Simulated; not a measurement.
# NiO2H2, PBE0: a self-consistent calculation at fixed positions

Program: an electronic-structure code (development build), plane waves with its own PAW datasets. The cell is strained, with displaced atoms. It was generated, and needn't be a real material.

## Input

Lengths are in Å, energies in eV and positions fractional. Keys for the starting density, mixing and convergence are left out.

```yaml
crystal:
  lattice:
    - [3.06655, -0.013777, -0.007729]
    - [-1.545206, 2.748175, -0.014655]
    - [-0.011386, -0.031502, 4.599256]
  atoms:
    - { symbol: Ni, position: [0.030803, 0.00243, 0.003641], spin: 2.0 }
    - { symbol: O, position: [0.362547, 0.664172, 0.204217], spin: 0.0 }
    - { symbol: O, position: [0.647885, 0.310765, 0.787445], spin: 0.0 }
    - { symbol: H, position: [0.351295, 0.658456, 0.45759], spin: 0.0 }
    - { symbol: H, position: [0.673678, 0.338909, 0.557857], spin: 0.0 }
kpoints:
  mp_grid: { grid: [3, 3, 2], shift: [0, 0, 0] }
magnetization:
  spin_polarized: true
scf:
  occupations: { method: cold, width: 0.0451 }
hamiltonian:
  pseudopotentials: { kind: paw }
  xc: pbe0
basis:
  ecutwfc: 420
```

## Result

The hybrid ran on the mesh above. Its free energy and density were then corrected to a 7×7×4 mesh, by adding the change that a PBE run showed between the two meshes.

- Free energy: -7004.3122 eV per cell, -1400.8624 eV per atom (its zero depends on the PAW datasets)
- Valence electrons: 32
- k-points at the start of the run: 10
- Spin: collinear
- Total spin moment of the cell: about 2.0 μB

Electrons near each atom are the smooth valence density's integral over a sphere (radii in Å: Ni 1.38, O 0.95, H 0.66). The spheres may overlap, only waves up to 11 Å⁻¹ are summed, and the values aren't ionic charges. The spin moments are the program's own, from other spheres that don't overlap.

| Atom | Electrons | Spin moment, μB |
|---|---|---|
| Ni 1 | 17.84 | 1.69 |
| O 2 | 5.77 | 0.08 |
| O 3 | 5.84 | 0.07 |
| H 4 | 0.68 | 0.00 |
| H 5 | 0.85 | 0.00 |

Long-wave Fourier components of the smooth valence density, as its integral over the cell times exp(-iG·r), in electrons:

| h k l | d, Å | Re | Im |
|---|---|---|---|
| 0 0 1 | 4.599 | 17.0 | -0.21 |
| 0 1 0 | 2.741 | 8.67 | -0.52 |
| 1 -1 0 | 2.686 | 8.70 | -1.86 |
| 1 0 0 | 2.666 | 6.86 | -2.22 |
| 0 1 -1 | 2.369 | 4.76 | -0.27 |
| 0 1 1 | 2.341 | 17.8 | 0.10 |
| 1 -1 1 | 2.322 | 17.6 | -2.89 |
| 1 0 -1 | 2.318 | 16.4 | -2.25 |
| 1 -1 -1 | 2.317 | 4.57 | -0.82 |
| 0 0 2 | 2.299 | 5.83 | -0.92 |
| 1 0 1 | 2.296 | 4.97 | -2.50 |
| 0 1 -2 | 1.774 | 9.25 | 0.29 |
| 1 0 -2 | 1.751 | 13.3 | -1.78 |
| 0 1 2 | 1.750 | 12.8 | 0.01 |

This state isn't known to be the ground state.
